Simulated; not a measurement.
# STh, PBE: a self-consistent calculation at fixed positions

Program: an electronic-structure code (development build), plane waves with its own PAW datasets. The cell matches entry 1538652 of the Crystallography Open Database, at 1.039 times its volume per atom.

## Input

Lengths are in Å, energies in eV and positions fractional. Keys for the starting density, mixing and convergence are left out.

```yaml
crystal:
  lattice:
    - [0.0, 2.871951, 2.871951]
    - [2.871951, 0.0, 2.871951]
    - [2.871951, 2.871951, 0.0]
  atoms:
    - { symbol: S, position: [0.0, 0.0, 0.0] }
    - { symbol: Th, position: [0.5, 0.5, 0.5] }
kpoints:
  mp_grid: { grid: [5, 5, 5], shift: [0.0, 0.0, 0.0] }
magnetization:
  spin_polarized: false
scf:
  occupations: { method: gaussian, width: 0.0185 }
  lower_state_search: "off"
hamiltonian:
  pseudopotentials: { kind: paw }
  xc: pbe
basis:
  ecutwfc: 420
```

## Result

- Free energy: -14139.3719 eV per cell, -7069.6859 eV per atom (its zero depends on the PAW datasets)
- Energy extrapolated to zero smearing: -14139.3706 eV per cell
- Valence electrons: 18
- k-points at the start of the run: 10
- Spin: not polarised

Electrons near each atom are the smooth valence density's integral over a sphere (radii in Å: S 1.32, Th 1.40). The spheres may overlap, only waves up to 11 Å⁻¹ are summed, and the values aren't ionic charges.

| Atom | Electrons |
|---|---|
| S 1 | 5.56 |
| Th 2 | 8.61 |

Long-wave Fourier components of the smooth valence density, as its integral over the cell times exp(-iG·r), in electrons:

| h k l | d, Å | Re | Im |
|---|---|---|---|
| 0 0 1 | 3.316 | -1.54 | 0.00 |
| 0 1 0 | 3.316 | -1.54 | 0.00 |
| 1 0 0 | 3.316 | -1.54 | 0.00 |
| 1 1 1 | 3.316 | -1.54 | 0.00 |
| 0 1 1 | 2.872 | 5.88 | 0.00 |
| 1 0 1 | 2.872 | 5.88 | 0.00 |
| 1 1 0 | 2.872 | 5.88 | 0.00 |
| 0 1 -1 | 2.031 | 2.01 | 0.00 |
| 1 0 -1 | 2.031 | 2.01 | 0.00 |
| 1 1 2 | 2.031 | 2.01 | 0.00 |
| 1 2 1 | 2.031 | 2.01 | 0.00 |
| 1 -1 0 | 2.031 | 2.01 | 0.00 |
| 2 1 1 | 2.031 | 2.01 | 0.00 |
| 0 1 2 | 1.732 | -0.07 | 0.00 |

This state isn't known to be the ground state.
